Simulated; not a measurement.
# Cl8Cu2Rb4, r2SCAN: a self-consistent calculation at fixed positions

Program: an electronic-structure code (development build), plane waves with its own PAW datasets. The cell is strained, with displaced atoms. It was generated, and needn't be a real material.

## Input

Lengths are in Å, energies in eV and positions fractional. Keys for the starting density, mixing and convergence are left out.

```yaml
crystal:
  lattice:
    - [-0.038344, 7.238177, -0.090391]
    - [7.903123, -3.660469, 0.042819]
    - [0.002199, 0.090266, -7.254293]
  atoms:
    - { symbol: Cl, position: [0.142885, 0.298417, 0.997347] }
    - { symbol: Cl, position: [0.346272, 0.694452, 0.497566] }
    - { symbol: Cl, position: [0.845273, 0.699438, 0.000127] }
    - { symbol: Cl, position: [0.650573, 0.298853, 0.499478] }
    - { symbol: Cl, position: [0.242764, 0.001158, 0.771355] }
    - { symbol: Cl, position: [0.262155, 0.00177, 0.270441] }
    - { symbol: Cl, position: [0.76559, 0.999334, 0.236332] }
    - { symbol: Cl, position: [0.732859, 0.001788, 0.740495] }
    - { symbol: Cu, position: [0.005025, 0.998943, 0.001295] }
    - { symbol: Cu, position: [0.500307, 0.002052, 0.496866] }
    - { symbol: Rb, position: [0.358131, 0.71649, 0.992272] }
    - { symbol: Rb, position: [0.135067, 0.285509, 0.498262] }
    - { symbol: Rb, position: [0.642524, 0.282981, 0.99261] }
    - { symbol: Rb, position: [0.858506, 0.715623, 0.506381] }
kpoints:
  mp_grid: { grid: [3, 3, 3], shift: [0.5, 0.0, 0.0] }
magnetization:
  spin_polarized: false
scf:
  occupations: { method: cold, width: 0.1214 }
  lower_state_search: "off"
hamiltonian:
  pseudopotentials: { kind: paw }
  xc: r2scan
basis:
  ecutwfc: 500
```

## Result

- Free energy: -35064.8157 eV per cell, -2504.6297 eV per atom (its zero depends on the PAW datasets)
- Energy extrapolated to zero smearing: -35064.8107 eV per cell
- Valence electrons: 130
- k-points at the start of the run: 14
- Spin: not polarised

Electrons near each atom are the smooth valence density's integral over a sphere (radii in Å: Cl 1.28, Cu 1.40, Rb 1.40). The spheres may overlap, only waves up to 11 Å⁻¹ are summed, and the values aren't ionic charges.

| Atom | Electrons |
|---|---|
| Cl 1 | 6.21 |
| Cl 2 | 6.21 |
| Cl 3 | 6.21 |
| Cl 4 | 6.22 |
| Cl 5 | 6.22 |
| Cl 6 | 6.22 |
| Cl 7 | 6.22 |
| Cl 8 | 6.22 |
| Cu 9 | 18.28 |
| Cu 10 | 18.22 |
| Rb 11 | 7.46 |
| Rb 12 | 7.46 |
| Rb 13 | 7.46 |
| Rb 14 | 7.46 |

Long-wave Fourier components of the smooth valence density, as its integral over the cell times exp(-iG·r), in electrons:

| h k l | d, Å | Re | Im |
|---|---|---|---|
| 0 1 0 | 7.884 | 47.2 | -0.38 |
| 0 0 1 | 7.253 | 0.18 | 0.43 |
| 1 -1 0 | 6.603 | -0.65 | -0.35 |
| 1 0 0 | 6.551 | 0.21 | -0.15 |
| 0 1 1 | 5.340 | 0.40 | -0.24 |
| 0 1 -1 | 5.335 | 0.64 | 1.00 |
| 1 -1 1 | 4.938 | 31.1 | -0.93 |
| 1 0 1 | 4.918 | 30.2 | -0.70 |
| 1 -1 -1 | 4.829 | 30.6 | 0.14 |
| 1 0 -1 | 4.807 | 30.5 | 0.13 |
| 1 -2 0 | 4.274 | -0.29 | -2.06 |
| 1 1 0 | 4.231 | -0.06 | -0.47 |
| 0 2 0 | 3.942 | 15.2 | -0.83 |
| 1 -2 1 | 3.705 | 32.8 | -0.16 |

This state isn't known to be the ground state.
